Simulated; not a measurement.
# AuGd2Si4Al6, PBE: a self-consistent calculation at fixed positions

Program: an electronic-structure code (development build), plane waves with its own PAW datasets. The cell is a slab in vacuum. It was generated, and needn't be a real material.

## Input

Lengths are in Å, energies in eV and positions fractional. Keys for the starting density, mixing and convergence are left out.

```yaml
crystal:
  lattice:
    - [16.687265, 0.0, 0.0]
    - [-0.436028, 4.101136, 0.0]
    - [0.0, 0.0, 13.623287]
  atoms:
    - { symbol: Au, position: [0.007152, 0.822356, 0.157605] }
    - { symbol: Gd, position: [0.292017, 0.400352, 0.003009] }
    - { symbol: Gd, position: [0.708703, 0.074812, 0.232531] }
    - { symbol: Si, position: [0.404578, 0.025114, 0.10047] }
    - { symbol: Si, position: [0.607771, 0.532724, 0.150431] }
    - { symbol: Si, position: [0.22622, 0.302675, 0.202452] }
    - { symbol: Si, position: [0.798511, 0.097204, 0.054082] }
    - { symbol: Al, position: [0.461054, 0.523427, 0.196837] }
    - { symbol: Al, position: [0.570283, 0.092097, 0.084859] }
    - { symbol: Al, position: [0.051, 0.243689, 0.242199] }
    - { symbol: Al, position: [0.955886, 0.176432, 0.038618] }
    - { symbol: Al, position: [0.154355, 0.786516, 0.135049] }
    - { symbol: Al, position: [0.849281, 0.671448, 0.146102] }
kpoints:
  mp_grid: { grid: [1, 5, 1], shift: [0.5, 0.5, 0.0] }
magnetization:
  spin_polarized: false
scf:
  occupations: { method: fermi_dirac }
  lower_state_search: "off"
hamiltonian:
  pseudopotentials: { kind: paw }
  xc: pbe
basis:
  ecutwfc: 420
```

## Result

- Free energy: -37560.1611 eV per cell, -2889.2432 eV per atom (its zero depends on the PAW datasets)
- Energy extrapolated to zero smearing: -37559.1823 eV per cell
- Valence electrons: 89
- k-points at the start of the run: 3
- Spin: not polarised

Electrons near each atom are the smooth valence density's integral over a sphere (radii in Å: Au 1.40, Gd 1.40, Si 1.40, Al 1.40). The spheres may overlap, only waves up to 11 Å⁻¹ are summed, and the values aren't ionic charges.

| Atom | Electrons |
|---|---|
| Au 1 | 18.18 |
| Gd 2 | 15.82 |
| Gd 3 | 15.89 |
| Si 4 | 3.13 |
| Si 5 | 3.56 |
| Si 6 | 3.04 |
| Si 7 | 3.14 |
| Al 8 | 1.88 |
| Al 9 | 2.22 |
| Al 10 | 2.28 |
| Al 11 | 1.94 |
| Al 12 | 2.05 |
| Al 13 | 2.03 |

Long-wave Fourier components of the smooth valence density, as its integral over the cell times exp(-iG·r), in electrons:

| h k l | d, Å | Re | Im |
|---|---|---|---|
| 1 0 0 | 16.594 | 8.52 | -0.32 |
| 0 0 1 | 13.623 | 49.2 | -55.2 |
| 1 0 1 | 10.529 | 16.6 | -21.0 |
| 1 0 -1 | 10.529 | -9.11 | -2.25 |
| 2 0 0 | 8.297 | -8.80 | -1.47 |
| 2 0 1 | 7.086 | -15.9 | 6.81 |
| 2 0 -1 | 7.086 | 5.73 | 9.47 |
| 0 0 2 | 6.812 | -8.44 | -38.9 |
| 1 0 2 | 6.301 | -3.68 | -35.1 |
| 1 0 -2 | 6.301 | -9.47 | -12.9 |
| 3 0 0 | 5.531 | 32.4 | -1.21 |
| 2 0 2 | 5.265 | -9.22 | 7.53 |
| 2 0 -2 | 5.265 | -3.91 | 30.2 |
| 3 0 1 | 5.125 | 6.57 | -12.1 |

This state isn't known to be the ground state.
